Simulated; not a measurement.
# Ge3Tm, PBE: a self-consistent calculation at fixed positions

Program: an electronic-structure code (development build), plane waves with its own PAW datasets. The cell is a known structure type with other elements put in, at an estimated volume. It was generated, and needn't be a real material.

## Input

Lengths are in Å, energies in eV and positions fractional. Keys for the starting density, mixing and convergence are left out.

```yaml
crystal:
  lattice:
    - [4.303696, 0.0, 0.0]
    - [0.0, 4.303696, 0.0]
    - [0.0, 0.0, 4.303696]
  atoms:
    - { symbol: Ge, position: [0.0, 0.5, 0.5] }
    - { symbol: Ge, position: [0.5, 0.0, 0.5] }
    - { symbol: Ge, position: [0.5, 0.5, 0.0] }
    - { symbol: Tm, position: [0.0, 0.0, 0.0] }
kpoints:
  mp_grid: { grid: [4, 4, 4], shift: [0.5, 0.5, 0.5] }
magnetization:
  spin_polarized: false
scf:
  occupations: { method: fermi_dirac }
  lower_state_search: "off"
hamiltonian:
  pseudopotentials: { kind: paw }
  xc: pbe
basis:
  ecutwfc: 420
```

## Result

- Free energy: -25798.0378 eV per cell, -6449.5094 eV per atom (its zero depends on the PAW datasets)
- Energy extrapolated to zero smearing: -25797.8935 eV per cell
- Valence electrons: 65
- k-points at the start of the run: 4
- Spin: not polarised

Electrons near each atom are the smooth valence density's integral over a sphere (radii in Å: Ge 1.40, Tm 1.40). The spheres may overlap, only waves up to 11 Å⁻¹ are summed, and the values aren't ionic charges.

| Atom | Electrons |
|---|---|
| Ge 1 | 12.83 |
| Ge 2 | 12.83 |
| Ge 3 | 12.83 |
| Tm 4 | 21.02 |

Long-wave Fourier components of the smooth valence density, as the integral over the cell of the density times exp(-iG·r), in electrons:

| h k l | d, Å | Re | Im |
|---|---|---|---|
| 0 0 1 | 4.304 | 7.26 | 0.00 |
| 0 1 0 | 4.304 | 7.26 | 0.00 |
| 1 0 0 | 4.304 | 7.26 | 0.00 |
| 0 1 1 | 3.043 | 6.12 | 0.00 |
| 0 1 -1 | 3.043 | 6.12 | 0.00 |
| 1 0 1 | 3.043 | 6.12 | 0.00 |
| 1 0 -1 | 3.043 | 6.12 | 0.00 |
| 1 1 0 | 3.043 | 6.12 | 0.00 |
| 1 -1 0 | 3.043 | 6.12 | 0.00 |
| 1 1 1 | 2.485 | 39.6 | 0.00 |
| 1 1 -1 | 2.485 | 39.6 | 0.00 |
| 1 -1 1 | 2.485 | 39.6 | 0.00 |
| 1 -1 -1 | 2.485 | 39.6 | 0.00 |
| 0 0 2 | 2.152 | 35.5 | 0.00 |

This state isn't known to be the ground state. Spin polarisation was switched off, and a magnetic state may lie much lower.
